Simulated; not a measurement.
# Cs4Cl12Re2, PBE: a self-consistent calculation at fixed positions

Program: an electronic-structure code (development build), plane waves with its own PAW datasets. The cell is strained, with displaced atoms. It was generated, and needn't be a real material.

## Input

Lengths are in Å, energies in eV and positions fractional. Keys for the starting density, mixing and convergence are left out.

```yaml
crystal:
  lattice:
    - [-4.930489, 10.35978, 4.918244]
    - [5.106595, -0.109148, 5.312647]
    - [4.992364, 5.208286, 0.005082]
  atoms:
    - { symbol: Cs, position: [0.119023, 0.368812, 0.241461] }
    - { symbol: Cs, position: [0.637863, 0.88102, 0.244992] }
    - { symbol: Cs, position: [0.388051, 0.126097, 0.741299] }
    - { symbol: Cs, position: [0.892616, 0.624912, 0.709798] }
    - { symbol: Cl, position: [0.38535, 0.616228, 0.233614] }
    - { symbol: Cl, position: [0.885521, 0.095099, 0.233518] }
    - { symbol: Cl, position: [0.124307, 0.873715, 0.218917] }
    - { symbol: Cl, position: [0.610026, 0.36016, 0.233954] }
    - { symbol: Cl, position: [0.110174, 0.877275, 0.789462] }
    - { symbol: Cl, position: [0.61464, 0.391876, 0.779993] }
    - { symbol: Cl, position: [0.38822, 0.591341, 0.771352] }
    - { symbol: Cl, position: [0.883742, 0.086719, 0.799513] }
    - { symbol: Cl, position: [0.107414, 0.365798, 0.777544] }
    - { symbol: Cl, position: [0.618971, 0.842558, 0.74881] }
    - { symbol: Cl, position: [0.387043, 0.160324, 0.199349] }
    - { symbol: Cl, position: [0.875649, 0.674376, 0.23446] }
    - { symbol: Re, position: [0.005437, 0.993848, 0.994405] }
    - { symbol: Re, position: [0.498814, 0.482529, 0.992781] }
kpoints:
  mp_grid: { grid: [2, 3, 3], shift: [0.0, 0.5, 0.0] }
magnetization:
  spin_polarized: false
scf:
  occupations: { method: fermi_dirac }
  lower_state_search: "off"
hamiltonian:
  pseudopotentials: { kind: paw }
  xc: pbe
basis:
  ecutwfc: 420
```

## Result

- Free energy: -57394.5099 eV per cell, -3188.5839 eV per atom (its zero depends on the PAW datasets)
- Energy extrapolated to zero smearing: -57394.1514 eV per cell
- Valence electrons: 150
- k-points at the start of the run: 10
- Spin: not polarised

Electrons near each atom are the smooth valence density's integral over a sphere (radii in Å: Cs 1.40, Cl 1.28, Re 1.40). The spheres may overlap, only waves up to 11 Å⁻¹ are summed, and the values aren't ionic charges.

| Atom | Electrons |
|---|---|
| Cs 1 | 6.69 |
| Cs 2 | 6.70 |
| Cs 3 | 6.69 |
| Cs 4 | 6.69 |
| Cl 5 | 6.21 |
| Cl 6 | 6.30 |
| Cl 7 | 6.25 |
| Cl 8 | 6.24 |
| Cl 9 | 6.40 |
| Cl 10 | 6.45 |
| Cl 11 | 6.28 |
| Cl 12 | 6.31 |
| Cl 13 | 6.21 |
| Cl 14 | 6.21 |
| Cl 15 | 6.31 |
| Cl 16 | 6.28 |
| Re 17 | 13.87 |
| Re 18 | 13.86 |

Long-wave Fourier components of the smooth valence density, as the integral over the cell of the density times exp(-iG·r), in electrons:

| h k l | d, Å | Re | Im |
|---|---|---|---|
| 1 0 0 | 11.595 | 0.41 | 0.46 |
| 0 1 0 | 6.395 | 0.76 | 0.41 |
| 1 0 1 | 6.300 | 0.82 | -3.09 |
| 0 1 1 | 6.116 | 1.88 | -6.19 |
| 1 -1 0 | 6.099 | 34.8 | -2.34 |
| 1 1 1 | 5.935 | 35.7 | 2.51 |
| 0 0 1 | 5.918 | 35.0 | 0.49 |
| 2 0 0 | 5.798 | 35.4 | -0.64 |
| 2 0 1 | 5.219 | 23.2 | 3.21 |
| 1 1 0 | 5.206 | 22.6 | 7.71 |
| 1 -1 -1 | 5.003 | 23.1 | -2.10 |
| 2 -1 0 | 4.757 | -1.37 | 3.14 |
| 2 1 1 | 4.718 | -0.92 | 2.74 |
| 1 0 -1 | 4.623 | 0.02 | -2.26 |

This state isn't known to be the ground state.
